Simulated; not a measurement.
# Br2Pd, PBE0: a self-consistent calculation at fixed positions

Program: an electronic-structure code (development build), plane waves with its own PAW datasets. The cell is a known structure type with other elements put in, at an estimated volume. It was generated, and needn't be a real material.

## Input

Lengths are in Å, energies in eV and positions fractional. Keys for the starting density, mixing and convergence are left out.

```yaml
crystal:
  lattice:
    - [4.17241724, 0.0, 0.0]
    - [-2.08620862, 3.61342095, 0.0]
    - [0.0, 0.0, 5.6004601]
  atoms:
    - { symbol: Br, position: [0.3333, 0.6667, 0.25] }
    - { symbol: Br, position: [0.6667, 0.3333, 0.75] }
    - { symbol: Pd, position: [0.0, 0.0, 0.0] }
kpoints:
  mp_grid: { grid: [3, 3, 2], shift: [0, 0, 0] }
magnetization:
  spin_polarized: false
scf:
  occupations: { method: fermi_dirac }
hamiltonian:
  pseudopotentials: { kind: paw }
  xc: pbe0
basis:
  ecutwfc: 420
```

## Result

The hybrid ran on the mesh above. Its free energy and density were then corrected to a 5×5×3 mesh, by adding the change that a PBE run showed between the two meshes.

- Free energy: -12544.4464 eV per cell, -4181.4821 eV per atom (its zero depends on the PAW datasets)
- Valence electrons: 32
- k-points at the start of the run: 8
- Spin: not polarised

Electrons near each atom are the smooth valence density's integral over a sphere (radii in Å: Br 1.40, Pd 1.40). The spheres may overlap, only waves up to 11 Å⁻¹ are summed, and the values aren't ionic charges.

| Atom | Electrons |
|---|---|
| Br 1 | 5.95 |
| Br 2 | 5.95 |
| Pd 3 | 16.89 |

Long-wave Fourier components of the smooth valence density, as the integral over the cell of the density times exp(-iG·r), in electrons:

| h k l | d, Å | Re | Im |
|---|---|---|---|
| 0 0 1 | 5.601 | 15.6 | 0.00 |
| 1 0 0 | 3.613 | 9.38 | 0.00 |
| 0 1 0 | 3.613 | 9.38 | 0.00 |
| 1 -1 0 | 3.613 | 9.37 | 0.00 |
| 0 1 1 | 3.036 | 16.6 | 0.00 |
| 0 1 -1 | 3.036 | 6.74 | 0.00 |
| 1 0 1 | 3.036 | 6.74 | 0.00 |
| 1 0 -1 | 3.036 | 16.6 | 0.00 |
| 1 -1 1 | 3.036 | 16.7 | 0.00 |
| 1 -1 -1 | 3.036 | 6.74 | 0.00 |
| 0 0 2 | 2.800 | 6.23 | 0.00 |
| 0 1 2 | 2.213 | 9.76 | 0.00 |
| 0 1 -2 | 2.213 | 9.71 | 0.00 |
| 1 0 2 | 2.213 | 9.71 | 0.00 |

A later search on this cell and these settings reached a state 70 meV per atom lower, so the state above isn't the ground state.
